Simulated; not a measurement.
# Zn6Hg4, PBE: a self-consistent calculation at fixed positions

Program: an electronic-structure code (development build), plane waves with its own PAW datasets. The cell is a known structure type with other elements put in, then strained and with its atoms displaced. It was generated, and needn't be a real material.

## Input

Lengths are in Å, energies in eV and positions fractional. Keys for the starting density, mixing and convergence are left out.

```yaml
crystal:
  lattice:
    - [5.876257, -0.056694, 0.243336]
    - [-0.056694, 6.390615, 0.104333]
    - [0.243336, 0.104333, 6.240655]
  atoms:
    - { symbol: Zn, position: [0.979175, 0.507418, 0.512749] }
    - { symbol: Zn, position: [0.986182, 0.523173, 0.012089] }
    - { symbol: Zn, position: [0.518664, 0.97756, 0.540266] }
    - { symbol: Zn, position: [0.021931, 0.963141, 0.483664] }
    - { symbol: Zn, position: [0.502429, 0.029588, 0.025618] }
    - { symbol: Zn, position: [0.499315, 0.469512, 0.98466] }
    - { symbol: Hg, position: [0.273127, 0.241908, 0.225791] }
    - { symbol: Hg, position: [0.264777, 0.744794, 0.746361] }
    - { symbol: Hg, position: [0.743025, 0.747469, 0.239099] }
    - { symbol: Hg, position: [0.741026, 0.229758, 0.745327] }
kpoints:
  mp_grid: { grid: [3, 3, 3], shift: [0.0, 0.5, 0.0] }
magnetization:
  spin_polarized: false
scf:
  occupations: { method: fermi_dirac }
  lower_state_search: "off"
hamiltonian:
  pseudopotentials: { kind: paw }
  xc: pbe
basis:
  ecutwfc: 420
```

## Result

- Free energy: -75164.5745 eV per cell, -7516.4575 eV per atom (its zero depends on the PAW datasets)
- Energy extrapolated to zero smearing: -75164.5158 eV per cell
- Valence electrons: 152
- k-points at the start of the run: 14
- Spin: not polarised

Electrons near each atom are the smooth valence density's integral over a sphere (radii in Å: Zn 1.40, Hg 1.40). The spheres may overlap, only waves up to 11 Å⁻¹ are summed, and the values aren't ionic charges.

| Atom | Electrons |
|---|---|
| Zn 1 | 11.11 |
| Zn 2 | 11.23 |
| Zn 3 | 11.36 |
| Zn 4 | 11.14 |
| Zn 5 | 11.50 |
| Zn 6 | 11.35 |
| Hg 7 | 18.79 |
| Hg 8 | 18.75 |
| Hg 9 | 18.71 |
| Hg 10 | 18.78 |

Long-wave Fourier components of the smooth valence density, as its integral over the cell times exp(-iG·r), in electrons:

| h k l | d, Å | Re | Im |
|---|---|---|---|
| 0 1 0 | 6.387 | 2.04 | 2.22 |
| 0 0 1 | 6.223 | 3.19 | 1.19 |
| 1 0 0 | 5.861 | -6.05 | 2.45 |
| 0 1 1 | 4.535 | -19.4 | -7.76 |
| 1 0 1 | 4.450 | -20.5 | -3.71 |
| 0 1 -1 | 4.383 | -18.9 | -7.40 |
| 1 -1 0 | 4.363 | -19.9 | -8.15 |
| 1 1 0 | 4.275 | -19.8 | 6.77 |
| 1 0 -1 | 4.104 | -19.6 | 0.72 |
| 1 1 1 | 3.666 | -4.97 | 60.4 |
| 1 -1 1 | 3.636 | -2.11 | -60.6 |
| 1 -1 -1 | 3.512 | 10.1 | 53.0 |
| 1 1 -1 | 3.396 | -3.04 | -48.9 |
| 0 2 0 | 3.193 | -2.66 | -2.82 |

This state isn't known to be the ground state.
